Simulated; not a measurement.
# Cu3Cl4O2, PBE: a self-consistent calculation at fixed positions

Program: an electronic-structure code (development build), plane waves with its own PAW datasets. The cell is a crystal's, with a point defect. It was generated, and needn't be a real material.

## Input

Lengths are in Å, energies in eV and positions fractional. Keys for the starting density, mixing and convergence are left out.

```yaml
crystal:
  lattice:
    - [-3.595556, 4.734641, -0.005436]
    - [3.588273, -0.011163, 4.773534]
    - [3.597297, 4.735996, -0.017993]
  atoms:
    - { symbol: Cu, position: [0.49667, 0.003933, 0.497429] }
    - { symbol: Cu, position: [0.00219, 0.508098, 0.495022] }
    - { symbol: Cu, position: [0.505836, 0.49485, 0.500564] }
    - { symbol: Cl, position: [0.324667, 0.649447, 0.92801] }
    - { symbol: Cl, position: [0.928889, 0.850986, 0.320361] }
    - { symbol: Cl, position: [0.672142, 0.355535, 0.068401] }
    - { symbol: Cl, position: [0.084831, 0.155808, 0.668589] }
    - { symbol: O, position: [0.622103, 0.253565, 0.622531] }
    - { symbol: O, position: [0.379301, 0.745247, 0.369305] }
kpoints:
  mp_grid: { grid: [4, 4, 4], shift: [0.5, 0.0, 0.5] }
magnetization:
  spin_polarized: false
scf:
  occupations: { method: methfessel_paxton, width: 0.0109 }
  lower_state_search: "off"
hamiltonian:
  pseudopotentials: { kind: paw }
  xc: pbe
total_charge: 1
basis:
  ecutwfc: 420
```

## Result

- Free energy: -25331.2614 eV per cell, -2814.5846 eV per atom (its zero depends on the PAW datasets)
- Energy extrapolated to zero smearing: -25331.2614 eV per cell
- Valence electrons: 96
- k-points at the start of the run: 32
- Spin: not polarised

Electrons near each atom are the smooth valence density's integral over a sphere (radii in Å: Cu 1.40, Cl 1.28, O 0.95). The spheres may overlap, only waves up to 11 Å⁻¹ are summed, and the values aren't ionic charges.

| Atom | Electrons |
|---|---|
| Cu 1 | 18.76 |
| Cu 2 | 18.85 |
| Cu 3 | 19.08 |
| Cl 4 | 6.03 |
| Cl 5 | 6.14 |
| Cl 6 | 6.04 |
| Cl 7 | 6.12 |
| O 8 | 5.54 |
| O 9 | 5.50 |

Long-wave Fourier components of the smooth valence density, as its integral over the cell times exp(-iG·r), in electrons:

| h k l | d, Å | Re | Im |
|---|---|---|---|
| 0 0 1 | 4.927 | -52.9 | -0.99 |
| 1 -1 0 | 4.913 | -19.1 | -2.82 |
| 1 0 0 | 4.912 | -20.1 | -0.39 |
| 0 1 1 | 4.902 | 20.0 | 0.64 |
| 0 1 0 | 4.780 | -17.3 | -0.13 |
| 1 0 1 | 4.735 | 16.5 | -0.35 |
| 1 -1 -1 | 3.596 | 14.8 | 1.59 |
| 1 -1 1 | 3.372 | 11.5 | 2.92 |
| 1 1 1 | 3.356 | 18.7 | -0.60 |
| 1 0 -1 | 2.879 | 12.0 | 0.41 |
| 1 -2 -1 | 2.869 | 15.9 | -1.14 |
| 0 1 2 | 2.865 | -35.1 | -1.22 |
| 2 -1 0 | 2.864 | 7.22 | 1.79 |
| 0 1 -1 | 2.792 | 0.81 | 0.42 |

This state isn't known to be the ground state.
